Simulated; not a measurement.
# LaO3Si, PBEsol: a self-consistent calculation at fixed positions

Program: an electronic-structure code (development build), plane waves with its own PAW datasets. The cell is a known structure type with other elements put in, at an estimated volume. It was generated, and needn't be a real material.

## Input

Lengths are in Å, energies in eV and positions fractional. Keys for the starting density, mixing and convergence are left out.

```yaml
crystal:
  lattice:
    - [3.684789, 0.0, 0.0]
    - [0.0, 3.684789, 0.0]
    - [0.0, 0.0, 3.684789]
  atoms:
    - { symbol: La, position: [0.5, 0.5, 0.5] }
    - { symbol: O, position: [0.5, 0.0, 0.0] }
    - { symbol: O, position: [0.0, 0.5, 0.0] }
    - { symbol: O, position: [0.0, 0.0, 0.5] }
    - { symbol: Si, position: [0.0, 0.0, 0.0] }
kpoints:
  mp_grid: { grid: [5, 5, 5], shift: [0.5, 0.5, 0.5] }
magnetization:
  spin_polarized: false
scf:
  occupations: { method: fermi_dirac }
  lower_state_search: "off"
hamiltonian:
  pseudopotentials: { kind: paw }
  xc: pbesol
basis:
  ecutwfc: 420
```

## Result

- Free energy: -8470.5232 eV per cell, -1694.1046 eV per atom (its zero depends on the PAW datasets)
- Energy extrapolated to zero smearing: -8470.4737 eV per cell
- Valence electrons: 33
- k-points at the start of the run: 10
- Spin: not polarised

Electrons near each atom are the smooth valence density's integral over a sphere (radii in Å: La 1.40, O 0.95, Si 1.40). The spheres may overlap, only waves up to 11 Å⁻¹ are summed, and the values aren't ionic charges.

| Atom | Electrons |
|---|---|
| La 1 | 8.44 |
| O 2 | 5.84 |
| O 3 | 5.84 |
| O 4 | 5.84 |
| Si 5 | 5.62 |

Long-wave Fourier components of the smooth valence density, as its integral over the cell times exp(-iG·r), in electrons:

| h k l | d, Å | Re | Im |
|---|---|---|---|
| 0 0 1 | 3.685 | 0.96 | 0.00 |
| 0 1 0 | 3.685 | 0.96 | 0.00 |
| 1 0 0 | 3.685 | 0.96 | 0.00 |
| 0 1 1 | 2.606 | -0.38 | 0.00 |
| 0 1 -1 | 2.606 | -0.38 | 0.00 |
| 1 0 1 | 2.606 | -0.38 | 0.00 |
| 1 0 -1 | 2.606 | -0.38 | 0.00 |
| 1 1 0 | 2.606 | -0.38 | 0.00 |
| 1 -1 0 | 2.606 | -0.38 | 0.00 |
| 1 1 1 | 2.127 | -11.5 | 0.00 |
| 1 1 -1 | 2.127 | -11.5 | 0.00 |
| 1 -1 1 | 2.127 | -11.5 | 0.00 |
| 1 -1 -1 | 2.127 | -11.5 | 0.00 |
| 0 0 2 | 1.842 | 9.08 | 0.00 |

This state isn't known to be the ground state.
